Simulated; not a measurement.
# O2K2Cr, a composed functional: a self-consistent calculation at fixed positions

Program: an electronic-structure code (development build), plane waves with its own PAW datasets. The cell is a known structure type with other elements put in, at an estimated volume. It was generated, and needn't be a real material.

## Input

Lengths are in Å, energies in eV and positions fractional. Keys for the starting density, mixing and convergence are left out.

```yaml
crystal:
  lattice:
    - [0.0, 3.861402, 0.0]
    - [3.861402, 0.0, 0.0]
    - [1.930701, 1.930701, -6.633571]
  atoms:
    - { symbol: O, position: [0.138, 0.138, 0.724] }
    - { symbol: O, position: [0.862, 0.862, 0.276] }
    - { symbol: K, position: [0.338, 0.338, 0.324] }
    - { symbol: K, position: [0.662, 0.662, 0.676] }
    - { symbol: Cr, position: [0.0, 0.0, 0.0] }
kpoints:
  mp_grid: { grid: [3, 3, 2], shift: [0, 0, 0] }
magnetization:
  spin_polarized: false
scf:
  occupations: { method: fermi_dirac }
hamiltonian:
  pseudopotentials: { kind: paw }
  xc:
    exchange: pbe
    correlation: pbe
    exx: { coeff: 0.39, omega: 0.301 }
basis:
  ecutwfc: 420
```

## Result

The hybrid ran on the mesh above. Its free energy and density were then corrected to a 5×5×3 mesh, by adding the change that a PBE run showed between the two meshes.

- Free energy: -7588.2300 eV per cell, -1517.6460 eV per atom (its zero depends on the PAW datasets)
- Valence electrons: 44
- k-points at the start of the run: 8
- Spin: not polarised

Electrons near each atom are the smooth valence density's integral over a sphere (radii in Å: O 0.95, K 1.40, Cr 1.40). The spheres may overlap, only waves up to 11 Å⁻¹ are summed, and the values aren't ionic charges.

| Atom | Electrons |
|---|---|
| O 1 | 5.66 |
| O 2 | 5.66 |
| K 3 | 7.89 |
| K 4 | 7.89 |
| Cr 5 | 13.63 |

Long-wave Fourier components of the smooth valence density, as its integral over the cell times exp(-iG·r), in electrons:

| h k l | d, Å | Re | Im |
|---|---|---|---|
| 0 0 1 | 6.634 | 3.79 | 0.00 |
| 0 1 0 | 3.708 | 10.7 | 0.00 |
| 0 1 1 | 3.708 | 10.7 | 0.00 |
| 1 0 0 | 3.708 | 10.7 | 0.00 |
| 1 0 1 | 3.708 | 10.7 | 0.00 |
| 0 0 2 | 3.317 | -6.10 | 0.00 |
| 0 1 2 | 2.909 | 11.2 | 0.00 |
| 0 1 -1 | 2.909 | 11.2 | 0.00 |
| 1 0 2 | 2.909 | 11.2 | 0.00 |
| 1 0 -1 | 2.909 | 11.2 | 0.00 |
| 1 1 1 | 2.730 | 26.4 | 0.00 |
| 1 -1 0 | 2.730 | 26.4 | 0.00 |
| 1 1 0 | 2.525 | 3.00 | 0.00 |
| 1 1 2 | 2.525 | 3.00 | 0.00 |

This state isn't known to be the ground state.
